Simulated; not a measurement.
# KO3Y, r2SCAN: a self-consistent calculation at fixed positions

Program: an electronic-structure code (development build), plane waves with its own PAW datasets. The cell is a known structure type with other elements put in, at an estimated volume. It was generated, and needn't be a real material.

## Input

Lengths are in Å, energies in eV and positions fractional. Keys for the starting density, mixing and convergence are left out.

```yaml
crystal:
  lattice:
    - [4.283421, 0.0, 0.0]
    - [0.0, 4.283421, 0.0]
    - [0.0, 0.0, 4.283421]
  atoms:
    - { symbol: K, position: [0.5, 0.5, 0.5] }
    - { symbol: O, position: [0.5, 0.0, 0.0] }
    - { symbol: O, position: [0.0, 0.5, 0.0] }
    - { symbol: O, position: [0.0, 0.0, 0.5] }
    - { symbol: "Y", position: [0.0, 0.0, 0.0] }
kpoints:
  mp_grid: { grid: [4, 4, 4], shift: [0.5, 0.5, 0.5] }
magnetization:
  spin_polarized: false
scf:
  occupations: { method: fermi_dirac }
  lower_state_search: "off"
hamiltonian:
  pseudopotentials: { kind: paw }
  xc: r2scan
basis:
  ecutwfc: 500
```

## Result

- Free energy: -7109.4397 eV per cell, -1421.8879 eV per atom (its zero depends on the PAW datasets)
- Energy extrapolated to zero smearing: -7109.3163 eV per cell
- Valence electrons: 38
- k-points at the start of the run: 4
- Spin: not polarised

Electrons near each atom are the smooth valence density's integral over a sphere (radii in Å: K 1.40, O 0.95, Y 1.40). The spheres may overlap, only waves up to 11 Å⁻¹ are summed, and the values aren't ionic charges.

| Atom | Electrons |
|---|---|
| K 1 | 7.83 |
| O 2 | 5.57 |
| O 3 | 5.57 |
| O 4 | 5.57 |
| Y 5 | 9.42 |

Long-wave Fourier components of the smooth valence density, as its integral over the cell times exp(-iG·r), in electrons:

| h k l | d, Å | Re | Im |
|---|---|---|---|
| 0 0 1 | 4.283 | 6.08 | 0.00 |
| 0 1 0 | 4.283 | 6.08 | 0.00 |
| 1 0 0 | 4.283 | 6.08 | 0.00 |
| 0 1 1 | 3.029 | 5.93 | 0.00 |
| 0 1 -1 | 3.029 | 5.93 | 0.00 |
| 1 0 1 | 3.029 | 5.93 | 0.00 |
| 1 0 -1 | 3.029 | 5.93 | 0.00 |
| 1 1 0 | 3.029 | 5.93 | 0.00 |
| 1 -1 0 | 3.029 | 5.93 | 0.00 |
| 1 1 1 | 2.473 | -11.5 | 0.00 |
| 1 1 -1 | 2.473 | -11.5 | 0.00 |
| 1 -1 1 | 2.473 | -11.5 | 0.00 |
| 1 -1 -1 | 2.473 | -11.5 | 0.00 |
| 0 0 2 | 2.142 | 16.5 | 0.00 |

This state isn't known to be the ground state.
